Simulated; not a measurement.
# S4C4N4Ag4, r2SCAN: a self-consistent calculation at fixed positions

Program: an electronic-structure code (development build), plane waves with its own PAW datasets. The cell is disordered. It was generated, and needn't be a real material.

## Input

Lengths are in Å, energies in eV and positions fractional. Keys for the starting density, mixing and convergence are left out.

```yaml
crystal:
  lattice:
    - [6.265343, -1.77577, -0.99862]
    - [-0.184076, 9.008198, -0.743195]
    - [-0.440069, -0.072363, 5.842506]
  atoms:
    - { symbol: S, position: [0.265491, 0.932368, 0.487824] }
    - { symbol: S, position: [0.775062, 0.056818, 0.33829] }
    - { symbol: S, position: [0.068623, 0.089775, 0.75915] }
    - { symbol: S, position: [0.577084, 0.218736, 0.91351] }
    - { symbol: C, position: [0.437497, 0.601223, 0.803954] }
    - { symbol: C, position: [0.298137, 0.303067, 0.089353] }
    - { symbol: C, position: [0.182171, 0.180343, 0.390205] }
    - { symbol: C, position: [0.659517, 0.979057, 0.7364] }
    - { symbol: "N", position: [0.952467, 0.686647, 0.173454] }
    - { symbol: "N", position: [0.750844, 0.837992, 0.029548] }
    - { symbol: "N", position: [0.0227, 0.530052, 0.860902] }
    - { symbol: "N", position: [0.161869, 0.367135, 0.670575] }
    - { symbol: Ag, position: [0.852751, 0.74054, 0.610835] }
    - { symbol: Ag, position: [0.331585, 0.600635, 0.306311] }
    - { symbol: Ag, position: [0.668609, 0.353819, 0.473632] }
    - { symbol: Ag, position: [0.337848, 0.89331, 0.998702] }
kpoints:
  mp_grid: { grid: [3, 2, 3], shift: [0.5, 0.5, 0.0] }
magnetization:
  spin_polarized: false
scf:
  occupations: { method: fermi_dirac }
  lower_state_search: "off"
hamiltonian:
  pseudopotentials: { kind: paw }
  xc: r2scan
basis:
  ecutwfc: 500
```

## Result

- Free energy: -36536.8578 eV per cell, -2283.5536 eV per atom (its zero depends on the PAW datasets)
- Energy extrapolated to zero smearing: -36536.6715 eV per cell
- Valence electrons: 136
- k-points at the start of the run: 9
- Spin: not polarised

Electrons near each atom are the smooth valence density's integral over a sphere (radii in Å: S 1.32, C 1.06, N 1.02, Ag 1.40). The spheres may overlap, only waves up to 11 Å⁻¹ are summed, and the values aren't ionic charges.

| Atom | Electrons |
|---|---|
| S 1 | 4.89 |
| S 2 | 4.85 |
| S 3 | 4.86 |
| S 4 | 4.88 |
| C 5 | 2.85 |
| C 6 | 2.94 |
| C 7 | 2.92 |
| C 8 | 2.94 |
| N 9 | 4.12 |
| N 10 | 4.15 |
| N 11 | 4.12 |
| N 12 | 4.14 |
| Ag 13 | 17.71 |
| Ag 14 | 17.69 |
| Ag 15 | 17.69 |
| Ag 16 | 17.73 |

Long-wave Fourier components of the smooth valence density, as the integral over the cell of the density times exp(-iG·r), in electrons:

| h k l | d, Å | Re | Im |
|---|---|---|---|
| 0 1 0 | 8.574 | -3.03 | 19.2 |
| 1 0 0 | 6.123 | -8.29 | -4.04 |
| 1 -1 0 | 5.905 | -6.19 | -10.0 |
| 0 0 1 | 5.640 | -12.8 | 0.30 |
| 0 1 -1 | 5.111 | 18.8 | 0.53 |
| 1 0 -1 | 4.806 | 6.83 | -36.3 |
| 0 1 1 | 4.394 | 19.4 | 18.5 |
| 1 1 0 | 4.391 | 7.51 | 6.07 |
| 1 -1 -1 | 4.383 | -26.6 | 0.88 |
| 0 2 0 | 4.287 | -9.33 | 9.49 |
| 1 -2 0 | 4.157 | 0.42 | -8.69 |
| 1 1 -1 | 4.024 | -16.9 | 12.5 |
| 1 -1 1 | 3.830 | -4.19 | 15.7 |
| 0 2 -1 | 3.718 | 19.6 | 9.79 |

This state isn't known to be the ground state.
